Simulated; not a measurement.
# KBrO3, PBE: a self-consistent calculation at fixed positions

Program: an electronic-structure code (development build), plane waves with its own PAW datasets. The cell is strained, with displaced atoms. It was generated, and needn't be a real material.

## Input

Lengths are in Å, energies in eV and positions fractional. Keys for the starting density, mixing and convergence are left out.

```yaml
crystal:
  lattice:
    - [4.455687, -0.005358, 0.013828]
    - [0.30547, 4.463816, -0.020326]
    - [0.324232, 0.26948, 4.443092]
  atoms:
    - { symbol: K, position: [0.991681, 0.002491, 0.006946] }
    - { symbol: Br, position: [0.497669, 0.502181, 0.500169] }
    - { symbol: O, position: [0.576246, 0.581159, 0.129563] }
    - { symbol: O, position: [0.120377, 0.576044, 0.582739] }
    - { symbol: O, position: [0.576467, 0.133407, 0.567972] }
kpoints:
  mp_grid: { grid: [4, 4, 4], shift: [0.0, 0.5, 0.5] }
magnetization:
  spin_polarized: false
scf:
  occupations: { method: fermi_dirac }
  lower_state_search: "off"
hamiltonian:
  pseudopotentials: { kind: paw }
  xc: pbe
basis:
  ecutwfc: 420
```

## Result

- Free energy: -6018.8487 eV per cell, -1203.7697 eV per atom (its zero depends on the PAW datasets)
- Energy extrapolated to zero smearing: -6018.8487 eV per cell
- Valence electrons: 34
- k-points at the start of the run: 32
- Spin: not polarised

Electrons near each atom are the smooth valence density's integral over a sphere (radii in Å: K 1.40, Br 1.40, O 0.95). The spheres may overlap, only waves up to 11 Å⁻¹ are summed, and the values aren't ionic charges.

| Atom | Electrons |
|---|---|
| K 1 | 7.81 |
| Br 2 | 7.93 |
| O 3 | 5.69 |
| O 4 | 5.67 |
| O 5 | 5.70 |

Long-wave Fourier components of the smooth valence density, as the integral over the cell of the density times exp(-iG·r), in electrons:

| h k l | d, Å | Re | Im |
|---|---|---|---|
| 0 1 0 | 4.457 | -3.41 | 1.09 |
| 0 0 1 | 4.443 | -3.40 | 0.74 |
| 1 0 0 | 4.434 | -3.15 | 1.58 |
| 1 0 1 | 3.258 | 8.54 | 5.32 |
| 1 1 0 | 3.247 | 8.13 | 5.17 |
| 0 1 1 | 3.239 | 8.22 | 4.63 |
| 0 1 -1 | 3.062 | 3.70 | 0.76 |
| 1 -1 0 | 3.049 | 3.54 | 0.23 |
| 1 0 -1 | 3.032 | 3.40 | -0.13 |
| 1 1 1 | 2.747 | 0.17 | -12.2 |
| 1 -1 1 | 2.527 | 11.9 | -5.72 |
| 1 1 -1 | 2.512 | 11.7 | -5.87 |
| 1 -1 -1 | 2.501 | 11.5 | 6.93 |
| 0 2 0 | 2.229 | 8.07 | -9.42 |

This state isn't known to be the ground state.
